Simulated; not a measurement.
# Si2P4Zn2, a composed functional: a self-consistent calculation at fixed positions

Program: an electronic-structure code (development build), plane waves with its own PAW datasets. The cell is a known structure type with other elements put in, at an estimated volume. It was generated, and needn't be a real material.

## Input

Lengths are in Å, energies in eV and positions fractional. Keys for the starting density, mixing and convergence are left out.

```yaml
crystal:
  lattice:
    - [0.0, 5.329597, 0.0]
    - [5.329597, 0.0, 0.0]
    - [2.664799, 2.664799, -5.329597]
  atoms:
    - { symbol: Si, position: [0.5, 0.5, 0.0] }
    - { symbol: Si, position: [0.25, 0.75, 0.5] }
    - { symbol: P, position: [0.375, 0.362, 0.75] }
    - { symbol: P, position: [0.638, 0.125, 0.25] }
    - { symbol: P, position: [0.875, 0.888, 0.75] }
    - { symbol: P, position: [0.112, 0.625, 0.25] }
    - { symbol: Zn, position: [0.0, 0.0, 0.0] }
    - { symbol: Zn, position: [0.75, 0.25, 0.5] }
kpoints:
  mp_grid: { grid: [2, 2, 2], shift: [0, 0, 0] }
magnetization:
  spin_polarized: false
scf:
  occupations: { method: fermi_dirac, width: 0.0657 }
hamiltonian:
  pseudopotentials: { kind: paw }
  xc:
    exchange: hjs_pbesol
    correlation: pbesol
    exx: { coeff: 0.279, omega: 0.191 }
basis:
  ecutwfc: 420
```

## Result

The hybrid ran on the mesh above. Its free energy and density were then corrected to a 4×4×4 mesh, by adding the change that a PBEsol run showed between the two meshes.

- Free energy: -10825.0031 eV per cell, -1353.1254 eV per atom (its zero depends on the PAW datasets)
- Valence electrons: 52
- k-points at the start of the run: 4
- Spin: not polarised

Electrons near each atom are the smooth valence density's integral over a sphere (radii in Å: Si 1.40, P 1.39, Zn 1.40). The spheres may overlap, only waves up to 11 Å⁻¹ are summed, and the values aren't ionic charges.

| Atom | Electrons |
|---|---|
| Si 1 | 3.43 |
| Si 2 | 3.43 |
| P 3 | 4.74 |
| P 4 | 4.74 |
| P 5 | 4.74 |
| P 6 | 4.74 |
| Zn 7 | 11.87 |
| Zn 8 | 11.87 |

Long-wave Fourier components of the smooth valence density, as its integral over the cell times exp(-iG·r), in electrons:

| h k l | d, Å | Re | Im |
|---|---|---|---|
| 0 1 0 | 4.767 | 8.31 | -8.31 |
| 1 0 0 | 4.767 | 8.31 | 8.31 |
| 0 1 1 | 4.767 | 8.31 | 8.31 |
| 1 0 1 | 4.767 | 8.31 | -8.31 |
| 1 1 0 | 3.077 | 19.4 | 7.62 |
| 1 1 2 | 3.077 | 19.4 | -7.62 |
| 1 -1 1 | 3.077 | 19.4 | 7.62 |
| 1 -1 -1 | 3.077 | 19.4 | -7.62 |
| 0 1 2 | 2.956 | 7.30 | -7.30 |
| 0 1 -1 | 2.956 | 7.30 | 7.30 |
| 1 0 2 | 2.956 | 7.30 | 7.30 |
| 1 0 -1 | 2.956 | 7.30 | -7.30 |
| 0 0 2 | 2.665 | 11.8 | 0.00 |
| 0 2 1 | 2.665 | 11.9 | 0.00 |

This state isn't known to be the ground state.
